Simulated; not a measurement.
# Mn6Nd3Si6, r2SCAN: a self-consistent calculation at fixed positions

Program: an electronic-structure code (development build), plane waves with its own PAW datasets. The cell is a slab in vacuum. It was generated, and needn't be a real material.

## Input

Lengths are in Å, energies in eV and positions fractional. Keys for the starting density, mixing and convergence are left out.

```yaml
crystal:
  lattice:
    - [5.659503, 0.0, 0.0]
    - [0.039926, 6.121061, 0.0]
    - [0.0, 0.0, 24.0364595]
  atoms:
    - { symbol: Mn, position: [0.272118, 0.542058, 0.36268497] }
    - { symbol: Mn, position: [0.811632, 0.757502, 0.46595465] }
    - { symbol: Mn, position: [0.300032, 0.978734, 0.57429864] }
    - { symbol: Mn, position: [0.820628, 0.516023, 0.36493061] }
    - { symbol: Mn, position: [0.320555, 0.749617, 0.4673146] }
    - { symbol: Mn, position: [0.788171, 0.959366, 0.57379668] }
    - { symbol: Nd, position: [0.077895, 0.048329, 0.35362945] }
    - { symbol: Nd, position: [0.56057, 0.23001, 0.46450215] }
    - { symbol: Nd, position: [0.057147, 0.455646, 0.56217597] }
    - { symbol: Si, position: [0.038283, 0.451404, 0.44873335] }
    - { symbol: Si, position: [0.534941, 0.670318, 0.54304007] }
    - { symbol: Si, position: [0.045742, 0.87984, 0.64637055] }
    - { symbol: Si, position: [0.549502, 0.840239, 0.38209651] }
    - { symbol: Si, position: [0.078592, 0.101033, 0.48665993] }
    - { symbol: Si, position: [0.529588, 0.318313, 0.59481948] }
kpoints:
  mp_grid: { grid: [3, 3, 1], shift: [0.5, 0.0, 0.0] }
magnetization:
  spin_polarized: false
scf:
  occupations: { method: fermi_dirac }
hamiltonian:
  pseudopotentials: { kind: paw }
  xc: r2scan
efield:
  axis: 3
  dipole_correction: true
basis:
  ecutwfc: 500
```

## Result

- Free energy: -49276.5399 eV per cell, -3285.1027 eV per atom (its zero depends on the PAW datasets)
- Energy extrapolated to zero smearing: -49275.7176 eV per cell
- Valence electrons: 156
- k-points at the start of the run: 5
- Spin: not polarised

Electrons near each atom are the smooth valence density's integral over a sphere (radii in Å: Mn 1.40, Nd 1.40, Si 1.40). The spheres may overlap, only waves up to 11 Å⁻¹ are summed, and the values aren't ionic charges.

| Atom | Electrons |
|---|---|
| Mn 1 | 14.26 |
| Mn 2 | 14.54 |
| Mn 3 | 14.53 |
| Mn 4 | 14.28 |
| Mn 5 | 14.64 |
| Mn 6 | 14.42 |
| Nd 7 | 11.44 |
| Nd 8 | 11.50 |
| Nd 9 | 11.56 |
| Si 10 | 3.81 |
| Si 11 | 3.68 |
| Si 12 | 3.11 |
| Si 13 | 3.37 |
| Si 14 | 3.55 |
| Si 15 | 3.21 |

Long-wave Fourier components of the smooth valence density, as its integral over the cell times exp(-iG·r), in electrons:

| h k l | d, Å | Re | Im |
|---|---|---|---|
| 0 0 1 | 24.037 | -130 | -21.9 |
| 0 0 2 | 12.018 | 68.4 | 24.2 |
| 0 0 3 | 8.012 | -8.81 | -4.55 |
| 0 1 0 | 6.121 | 2.42 | 21.6 |
| 0 0 4 | 6.009 | -20.7 | -20.2 |
| 0 1 1 | 5.932 | -0.98 | -0.06 |
| 0 1 -1 | 5.932 | -8.16 | -38.8 |
| 1 0 0 | 5.659 | 11.4 | -6.26 |
| 1 0 1 | 5.509 | -8.23 | -0.53 |
| 1 0 -1 | 5.509 | -3.95 | 7.66 |
| 0 1 2 | 5.454 | 2.48 | -14.4 |
| 0 1 -2 | 5.454 | 15.9 | 43.0 |
| 1 0 2 | 5.120 | -4.10 | 5.11 |
| 1 0 -2 | 5.120 | -6.53 | -0.78 |

This state isn't known to be the ground state.
